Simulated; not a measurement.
# YWO3, PBEsol with spin-orbit coupling: a self-consistent calculation at fixed positions

Program: an electronic-structure code (development build), plane waves with its own PAW datasets. The cell is a known structure type with other elements put in, at an estimated volume. It was generated, and needn't be a real material.

## Input

Lengths are in Å, energies in eV and positions fractional. Keys for the starting density, mixing and convergence are left out.

```yaml
crystal:
  lattice:
    - [3.93501165, 0.0, 0.0]
    - [0.0, 3.93501165, 0.0]
    - [0.0, 0.0, 3.93501165]
  atoms:
    - { symbol: "Y", position: [0.0, 0.0, 0.0] }
    - { symbol: W, position: [0.5, 0.5, 0.5], spin: 1, spin_axis: [-0.91522, 0.40289, 0.00674] }
    - { symbol: O, position: [0.5, 0.5, 0.0] }
    - { symbol: O, position: [0.0, 0.5, 0.5] }
    - { symbol: O, position: [0.5, 0.0, 0.5] }
kpoints:
  mp_grid: { grid: [5, 5, 5], shift: [0.5, 0.5, 0.5] }
magnetization:
  noncollinear: true
  spin_orbit: true
scf:
  occupations: { method: fermi_dirac }
hamiltonian:
  pseudopotentials: { kind: paw_fr }
  xc: pbesol
basis:
  ecutwfc: 420
```

## Result

- Free energy: -15761.7892 eV per cell, -3152.3578 eV per atom (its zero depends on the PAW datasets)
- Energy extrapolated to zero smearing: -15761.7397 eV per cell
- Valence electrons: 43
- k-points at the start of the run: 63
- Spin: spinor wavefunctions, with every site's spin moment under 0.01 μB

Electrons near each atom are the smooth valence density's integral over a sphere (radii in Å: Y 1.40, W 1.40, O 0.95). The spheres may overlap, only waves up to 11 Å⁻¹ are summed, and the values aren't ionic charges.

| Atom | Electrons |
|---|---|
| Y 1 | 8.75 |
| W 2 | 13.50 |
| O 3 | 5.78 |
| O 4 | 5.78 |
| O 5 | 5.78 |

Long-wave Fourier components of the smooth valence density, as its integral over the cell times exp(-iG·r), in electrons:

| h k l | d, Å | Re | Im |
|---|---|---|---|
| 0 0 1 | 3.935 | -7.65 | 0.00 |
| 0 1 0 | 3.935 | -7.65 | 0.00 |
| 1 0 0 | 3.935 | -7.65 | 0.00 |
| 0 1 1 | 2.783 | 7.23 | 0.00 |
| 0 1 -1 | 2.783 | 7.23 | 0.00 |
| 1 0 1 | 2.783 | 7.23 | 0.00 |
| 1 0 -1 | 2.783 | 7.23 | 0.00 |
| 1 1 0 | 2.783 | 7.23 | 0.00 |
| 1 -1 0 | 2.783 | 7.23 | 0.00 |
| 1 1 1 | 2.272 | 9.12 | 0.00 |
| 1 1 -1 | 2.272 | 9.12 | 0.00 |
| 1 -1 1 | 2.272 | 9.12 | 0.00 |
| 1 -1 -1 | 2.272 | 9.12 | 0.00 |
| 0 0 2 | 1.968 | 15.3 | 0.00 |

This state isn't known to be the ground state.
